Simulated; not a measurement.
# Ti6C2, r2SCAN +U: a self-consistent calculation at fixed positions

Program: an electronic-structure code (development build), plane waves with its own PAW datasets. The cell is a known structure type with other elements put in, at an estimated volume. It was generated, and needn't be a real material.

## Input

Lengths are in Å, energies in eV and positions fractional. Keys for the starting density, mixing and convergence are left out.

```yaml
crystal:
  lattice:
    - [5.025146, 0.0, 0.0]
    - [-2.512573, 1.450637, 4.753271]
    - [2.512573, -4.351911, 0.0]
  atoms:
    - { symbol: Ti, position: [0.5833, 0.75, 0.25], spin: 1.0 }
    - { symbol: Ti, position: [0.25, 0.75, 0.9167], spin: 1.0 }
    - { symbol: Ti, position: [0.9167, 0.75, 0.5833], spin: 1.0 }
    - { symbol: Ti, position: [0.4167, 0.25, 0.75], spin: 1.0 }
    - { symbol: Ti, position: [0.75, 0.25, 0.0833], spin: 1.0 }
    - { symbol: Ti, position: [0.0833, 0.25, 0.4167], spin: 1.0 }
    - { symbol: C, position: [0.0, 0.0, 0.0] }
    - { symbol: C, position: [0.5, 0.5, 0.5] }
kpoints:
  mp_grid: { grid: [4, 4, 4], shift: [0.0, 0.0, 0.0] }
magnetization:
  spin_polarized: true
scf:
  occupations: { method: fermi_dirac }
hamiltonian:
  pseudopotentials: { kind: paw }
  xc: r2scan
  hubbard:
    sites: [{ species: Ti, l: d, u_eff: 6.29 }]
    projectors: all-electron-ortho-atomic
basis:
  ecutwfc: 500
```

## Result

- Free energy: -15500.6330 eV per cell, -1937.5791 eV per atom (its zero depends on the PAW datasets)
- Energy extrapolated to zero smearing: -15500.6047 eV per cell
- Valence electrons: 80
- k-points at the start of the run: 36 (the crystal's symmetry wasn't imposed)
- Spin: collinear
- Total spin moment of the cell: about 1.6 μB

Electrons near each atom are the smooth valence density's integral over a sphere (radii in Å: Ti 1.40, C 1.06). The spheres may overlap, only waves up to 11 Å⁻¹ are summed, and the values aren't ionic charges. The spin moments are the program's own, from other spheres that don't overlap.

| Atom | Electrons | Spin moment, μB |
|---|---|---|
| Ti 1 | 11.35 | -0.96 |
| Ti 2 | 11.42 | 1.26 |
| Ti 3 | 11.41 | 1.20 |
| Ti 4 | 11.45 | 1.28 |
| Ti 5 | 11.37 | -1.00 |
| Ti 6 | 11.44 | -1.17 |
| C 7 | 4.33 | -0.01 |
| C 8 | 4.33 | 0.00 |

Long-wave Fourier components of the smooth valence density, as its integral over the cell times exp(-iG·r), in electrons:

| h k l | d, Å | Re | Im |
|---|---|---|---|
| 0 1 0 | 4.753 | 0.00 | -0.08 |
| 0 0 1 | 4.162 | -0.03 | 0.09 |
| 1 -1 1 | 4.162 | -0.02 | -0.02 |
| 1 0 0 | 4.162 | 0.07 | -0.05 |
| 0 1 -1 | 3.715 | 5.98 | 0.05 |
| 1 0 1 | 3.715 | 5.99 | -0.10 |
| 1 -1 0 | 3.715 | 6.04 | -0.05 |
| 0 1 1 | 2.758 | 4.71 | 0.05 |
| 1 -2 1 | 2.758 | 4.67 | 0.09 |
| 1 1 0 | 2.758 | 4.64 | 0.05 |
| 1 0 -1 | 2.513 | -14.7 | 0.06 |
| 1 -1 2 | 2.513 | -14.7 | 0.07 |
| 2 -1 1 | 2.513 | -14.7 | 0.04 |
| 0 2 -1 | 2.385 | 0.01 | 0.12 |

This state isn't known to be the ground state.
